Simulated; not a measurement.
# B8Ir8Ca4, PBE: a self-consistent calculation at fixed positions

Program: an electronic-structure code (development build), plane waves with its own PAW datasets. The cell is a slab in vacuum. It was generated, and needn't be a real material.

## Input

Lengths are in Å, energies in eV and positions fractional. Keys for the starting density, mixing and convergence are left out.

```yaml
crystal:
  lattice:
    - [5.519852, 0.0, 0.0]
    - [1.571103, -5.845301, 0.0]
    - [0.0, 0.0, 16.082756]
  atoms:
    - { symbol: B, position: [0.339166, 0.788271, 0.162432] }
    - { symbol: B, position: [0.857151, 0.43824, 0.43644] }
    - { symbol: B, position: [0.891225, 0.665649, 0.260855] }
    - { symbol: B, position: [0.399881, 0.314191, 0.532436] }
    - { symbol: B, position: [0.517788, 0.252316, 0.192943] }
    - { symbol: B, position: [0.02893, 0.898921, 0.467399] }
    - { symbol: B, position: [0.967934, 0.376183, 0.094792] }
    - { symbol: B, position: [0.485577, 0.025843, 0.369278] }
    - { symbol: Ir, position: [0.673416, 0.515087, 0.176635] }
    - { symbol: Ir, position: [0.188311, 0.160759, 0.451928] }
    - { symbol: Ir, position: [0.554296, 0.948678, 0.248263] }
    - { symbol: Ir, position: [0.066619, 0.582355, 0.51983] }
    - { symbol: Ir, position: [0.180846, 0.52239, 0.176567] }
    - { symbol: Ir, position: [0.694512, 0.182029, 0.450751] }
    - { symbol: Ir, position: [0.298788, 0.101213, 0.113927] }
    - { symbol: Ir, position: [0.819183, 0.751497, 0.382738] }
    - { symbol: Ca, position: [0.855602, 0.897575, 0.07735] }
    - { symbol: Ca, position: [0.370906, 0.554179, 0.349043] }
    - { symbol: Ca, position: [0.492328, 0.486172, 0.008416] }
    - { symbol: Ca, position: [0.001863, 0.133804, 0.282391] }
kpoints:
  mp_grid: { grid: [4, 3, 1], shift: [0.0, 0.5, 0.0] }
magnetization:
  spin_polarized: false
scf:
  occupations: { method: fermi_dirac }
  lower_state_search: "off"
hamiltonian:
  pseudopotentials: { kind: paw }
  xc: pbe
basis:
  ecutwfc: 420
```

## Result

- Free energy: -104001.8836 eV per cell, -5200.0942 eV per atom (its zero depends on the PAW datasets)
- Energy extrapolated to zero smearing: -104001.7508 eV per cell
- Valence electrons: 200
- k-points at the start of the run: 7
- Spin: not polarised

Electrons near each atom are the smooth valence density's integral over a sphere (radii in Å: B 1.15, Ir 1.40, Ca 1.40). The spheres may overlap, only waves up to 11 Å⁻¹ are summed, and the values aren't ionic charges.

| Atom | Electrons |
|---|---|
| B 1 | 3.32 |
| B 2 | 3.36 |
| B 3 | 3.19 |
| B 4 | 2.85 |
| B 5 | 3.41 |
| B 6 | 3.24 |
| B 7 | 2.94 |
| B 8 | 3.28 |
| Ir 9 | 16.48 |
| Ir 10 | 16.41 |
| Ir 11 | 16.55 |
| Ir 12 | 16.15 |
| Ir 13 | 16.52 |
| Ir 14 | 16.41 |
| Ir 15 | 16.32 |
| Ir 16 | 16.51 |
| Ca 17 | 8.45 |
| Ca 18 | 8.51 |
| Ca 19 | 8.38 |
| Ca 20 | 8.53 |

Long-wave Fourier components of the smooth valence density, as the integral over the cell of the density times exp(-iG·r), in electrons:

| h k l | d, Å | Re | Im |
|---|---|---|---|
| 0 0 1 | 16.083 | -28.2 | -112 |
| 0 0 2 | 8.041 | 14.4 | -9.52 |
| 0 1 0 | 5.845 | -7.04 | -5.54 |
| 0 1 1 | 5.494 | -2.17 | 2.59 |
| 0 1 -1 | 5.494 | -7.43 | 7.98 |
| 0 0 3 | 5.361 | -44.5 | -29.3 |
| 1 0 0 | 5.331 | 0.79 | -1.88 |
| 1 0 1 | 5.060 | -18.5 | 3.03 |
| 1 0 -1 | 5.060 | -26.8 | -15.6 |
| 0 1 2 | 4.728 | -4.35 | -1.26 |
| 0 1 -2 | 4.728 | -1.15 | -30.2 |
| 1 1 0 | 4.574 | -25.1 | 14.2 |
| 1 0 2 | 4.443 | -1.09 | -2.49 |
| 1 0 -2 | 4.443 | 36.3 | -10.1 |

This state isn't known to be the ground state.
